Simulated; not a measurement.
# N4Be4Ca2, r2SCAN: a self-consistent calculation at fixed positions

Program: an electronic-structure code (development build), plane waves with its own PAW datasets. The cell matches entry 1535033 of the Crystallography Open Database, at 0.973 times its volume per atom.

## Input

Lengths are in Å, energies in eV and positions fractional. Keys for the starting density, mixing and convergence are left out.

```yaml
crystal:
  lattice:
    - [-2.755804, 2.755804, 3.408992]
    - [2.755804, -2.755804, 3.408992]
    - [2.755804, 2.755804, -3.408992]
  atoms:
    - { symbol: "N", position: [0.3312, 0.8312, 0.1624] }
    - { symbol: "N", position: [0.8312, 0.6688, 0.5] }
    - { symbol: "N", position: [0.6688, 0.1688, 0.8376] }
    - { symbol: "N", position: [0.1688, 0.3312, 0.5] }
    - { symbol: Be, position: [0.8794, 0.3794, 0.2588] }
    - { symbol: Be, position: [0.3794, 0.1206, 0.5] }
    - { symbol: Be, position: [0.1206, 0.6206, 0.7412] }
    - { symbol: Be, position: [0.6206, 0.8794, 0.5] }
    - { symbol: Ca, position: [0.25, 0.25, 0.0] }
    - { symbol: Ca, position: [0.75, 0.75, 0.0] }
kpoints:
  mp_grid: { grid: [4, 4, 5], shift: [0.0, 0.0, 0.5] }
magnetization:
  spin_polarized: false
scf:
  occupations: { method: fermi_dirac, width: 0.022 }
  lower_state_search: "off"
hamiltonian:
  pseudopotentials: { kind: paw }
  xc: r2scan
basis:
  ecutwfc: 500
```

## Result

- Free energy: -5568.5431 eV per cell, -556.8543 eV per atom (its zero depends on the PAW datasets)
- Energy extrapolated to zero smearing: -5568.5431 eV per cell
- Valence electrons: 48
- k-points at the start of the run: 27
- Spin: not polarised

Electrons near each atom are the smooth valence density's integral over a sphere (radii in Å: N 1.02, Be 1.31, Ca 1.40). The spheres may overlap, only waves up to 11 Å⁻¹ are summed, and the values aren't ionic charges.

| Atom | Electrons |
|---|---|
| N 1 | 5.14 |
| N 2 | 5.14 |
| N 3 | 5.14 |
| N 4 | 5.14 |
| Be 5 | 4.08 |
| Be 6 | 4.08 |
| Be 7 | 4.08 |
| Be 8 | 4.08 |
| Ca 9 | 8.54 |
| Ca 10 | 8.54 |

Long-wave Fourier components of the smooth valence density, as its integral over the cell times exp(-iG·r), in electrons:

| h k l | d, Å | Re | Im |
|---|---|---|---|
| 0 0 1 | 3.897 | 7.67 | 0.00 |
| 1 -1 0 | 3.897 | 7.67 | 0.00 |
| 1 1 -1 | 3.409 | 6.41 | 0.00 |
| 1 -1 1 | 2.756 | 3.61 | 0.00 |
| 1 -1 -1 | 2.756 | 3.61 | 0.00 |
| 0 2 -1 | 2.566 | -13.5 | 0.00 |
| 1 1 0 | 2.566 | -13.5 | 0.00 |
| 1 1 -2 | 2.566 | -13.5 | 0.00 |
| 2 0 -1 | 2.566 | -13.5 | 0.00 |
| 0 1 1 | 2.318 | 7.45 | 0.00 |
| 0 1 -2 | 2.318 | -7.45 | 0.00 |
| 1 0 1 | 2.318 | -7.45 | 0.00 |
| 1 0 -2 | 2.318 | 7.45 | 0.00 |
| 1 -2 0 | 2.318 | -7.45 | 0.00 |

This state isn't known to be the ground state.
